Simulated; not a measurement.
# KRbAl2Si2O8, a composed functional: a self-consistent calculation at fixed positions

Program: an electronic-structure code (development build), plane waves with its own PAW datasets. The cell is a crystal's, with a point defect. It was generated, and needn't be a real material.

## Input

Lengths are in Å, energies in eV and positions fractional. Keys for the starting density, mixing and convergence are left out.

```yaml
crystal:
  lattice:
    - [5.133179, -0.034223, 0.045551]
    - [-2.596227, 4.45508, -0.058247]
    - [0.076725, -0.068989, 8.644528]
  atoms:
    - { symbol: K, position: [0.011155, 0.022522, 0.261403] }
    - { symbol: Rb, position: [0.00574, 0.020309, 0.739142] }
    - { symbol: Al, position: [0.32037, 0.639808, 0.05957] }
    - { symbol: Al, position: [0.670017, 0.337628, 0.559412] }
    - { symbol: Si, position: [0.336044, 0.680479, 0.432386] }
    - { symbol: Si, position: [0.656702, 0.340072, 0.930972] }
    - { symbol: O, position: [0.379952, 0.991755, 0.48296] }
    - { symbol: O, position: [0.407725, 0.396204, 0.973816] }
    - { symbol: O, position: [0.992669, 0.389148, 0.483985] }
    - { symbol: O, position: [0.614849, 0.000848, 0.993575] }
    - { symbol: O, position: [0.569792, 0.607853, 0.493004] }
    - { symbol: O, position: [0.007453, 0.621104, 0.984459] }
    - { symbol: O, position: [0.294863, 0.636483, 0.249442] }
    - { symbol: O, position: [0.677823, 0.348135, 0.754718] }
kpoints:
  mp_grid: { grid: [4, 4, 2], shift: [0.5, 0.0, 0.0] }
magnetization:
  spin_polarized: false
scf:
  occupations: { method: fermi_dirac }
  lower_state_search: "off"
hamiltonian:
  pseudopotentials: { kind: paw }
  xc: { exchange: { slater: 0.87, pbe: 0.13 }, correlation: pbe }
total_charge: 1
basis:
  ecutwfc: 420
```

## Result

- Free energy: -11259.6543 eV per cell, -804.2610 eV per atom (its zero depends on the PAW datasets)
- Energy extrapolated to zero smearing: -11259.5554 eV per cell
- Valence electrons: 79
- k-points at the start of the run: 16
- Spin: not polarised

Electrons near each atom are the smooth valence density's integral over a sphere (radii in Å: K 1.40, Rb 1.40, Al 1.40, Si 1.40, O 0.95). The spheres may overlap, only waves up to 11 Å⁻¹ are summed, and the values aren't ionic charges.

| Atom | Electrons |
|---|---|
| K 1 | 7.82 |
| Rb 2 | 7.46 |
| Al 3 | 5.14 |
| Al 4 | 4.78 |
| Si 5 | 7.95 |
| Si 6 | 7.72 |
| O 7 | 5.87 |
| O 8 | 5.96 |
| O 9 | 5.81 |
| O 10 | 5.68 |
| O 11 | 5.86 |
| O 12 | 5.76 |
| O 13 | 5.88 |
| O 14 | 5.93 |

Long-wave Fourier components of the smooth valence density, as its integral over the cell times exp(-iG·r), in electrons:

| h k l | d, Å | Re | Im |
|---|---|---|---|
| 0 0 1 | 8.643 | -1.00 | 0.15 |
| 1 -1 0 | 4.468 | -1.75 | 1.39 |
| 0 1 0 | 4.437 | -3.06 | -1.38 |
| 1 0 0 | 4.418 | -0.93 | -1.93 |
| 0 0 2 | 4.321 | 12.6 | 7.56 |
| 1 -1 1 | 4.007 | 10.7 | -1.85 |
| 0 1 -1 | 3.973 | -10.8 | 0.18 |
| 1 0 1 | 3.945 | -12.2 | 0.72 |
| 1 -1 -1 | 3.932 | -11.1 | -3.26 |
| 0 1 1 | 3.922 | 8.74 | -1.97 |
| 1 0 -1 | 3.922 | 10.9 | 4.28 |
| 1 -1 2 | 3.143 | -10.0 | -0.87 |
| 0 1 -2 | 3.121 | -10.3 | 4.13 |
| 1 0 2 | 3.100 | -11.8 | -1.07 |

This state isn't known to be the ground state.
